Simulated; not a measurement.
# SrVO3, LDA +U with spin-orbit coupling: a self-consistent calculation at fixed positions

Program: an electronic-structure code (development build), plane waves with its own PAW datasets. The cell is strained, with displaced atoms. It was generated, and needn't be a real material.

## Input

Lengths are in Å, energies in eV and positions fractional. Keys for the starting density, mixing and convergence are left out.

```yaml
crystal:
  lattice:
    - [3.799216, -0.036187, 0.014888]
    - [-0.036187, 3.796351, 0.045524]
    - [0.014888, 0.045524, 3.815353]
  atoms:
    - { symbol: Sr, position: [0.495154, 0.510824, 0.501287] }
    - { symbol: V, position: [0.012568, 0.011995, 0.006874], spin: 2, spin_axis: [0.0039, 0.01193, 0.99992] }
    - { symbol: O, position: [0.490697, 0.011943, 5.4e-05] }
    - { symbol: O, position: [0.999164, 0.500339, 0.980341] }
    - { symbol: O, position: [0.964993, 0.987993, 0.529237] }
kpoints:
  mp_grid: { grid: [5, 5, 5], shift: [0.5, 0.0, 0.0] }
magnetization:
  noncollinear: true
  spin_orbit: true
scf:
  occupations: { method: gaussian, width: 0.1043 }
hamiltonian:
  pseudopotentials: { kind: paw_fr }
  xc: lda
  hubbard:
    projectors: all-electron-ortho-atomic
    sites: [{ species: V, l: d, u_eff: 2.34 }]
basis:
  ecutwfc: 420
```

## Result

- Free energy: -7975.5178 eV per cell, -1595.1036 eV per atom (its zero depends on the PAW datasets)
- Energy extrapolated to zero smearing: -7975.5152 eV per cell
- Valence electrons: 41
- k-points at the start of the run: 125
- Spin: spinor wavefunctions
- Total spin moment of the cell: about (1.0, -0.1, 0.1) μB

Electrons near each atom are the smooth valence density's integral over a sphere (radii in Å: Sr 1.40, V 1.40, O 0.95). The spheres may overlap, only waves up to 11 Å⁻¹ are summed, and the values aren't ionic charges. The spin moments are the program's own, under a smooth weight round each atom that overlaps its neighbours', so an atom can show some of a neighbour's spin and they needn't add up to the total.

| Atom | Electrons | Spin moment (x, y, z), μB |
|---|---|---|
| Sr 1 | 8.13 | 0.00, 0.00, 0.00 |
| V 2 | 13.79 | 0.92, -0.09, 0.05 |
| O 3 | 5.75 | 0.10, -0.01, 0.01 |
| O 4 | 5.74 | 0.10, -0.01, 0.01 |
| O 5 | 5.74 | 0.10, -0.01, 0.01 |

Eigenvalues of the Hubbard occupation matrices (spin and orbital together):

- V 2 3d: 0.17 0.18 0.19 0.30 0.30 0.33 0.34 0.44 0.55 0.60

Long-wave Fourier components of the smooth valence density, as its integral over the cell times exp(-iG·r), in electrons:

| h k l | d, Å | Re | Im |
|---|---|---|---|
| 0 0 1 | 3.814 | 8.62 | 1.20 |
| 1 0 0 | 3.799 | 8.45 | -0.10 |
| 0 1 0 | 3.795 | 8.52 | -0.30 |
| 0 1 1 | 2.723 | 7.49 | -1.59 |
| 1 -1 0 | 2.711 | 7.44 | 0.38 |
| 1 0 1 | 2.703 | 7.36 | -0.70 |
| 1 0 -1 | 2.681 | 7.68 | -2.51 |
| 1 1 0 | 2.659 | 7.04 | -0.06 |
| 0 1 -1 | 2.659 | 7.43 | -1.34 |
| 1 -1 -1 | 2.222 | -6.71 | -1.25 |
| 1 1 1 | 2.205 | -6.94 | -1.88 |
| 1 -1 1 | 2.198 | -6.77 | -1.32 |
| 1 1 -1 | 2.159 | -6.26 | -1.72 |
| 0 0 2 | 1.907 | 15.5 | -0.82 |

This state isn't known to be the ground state.
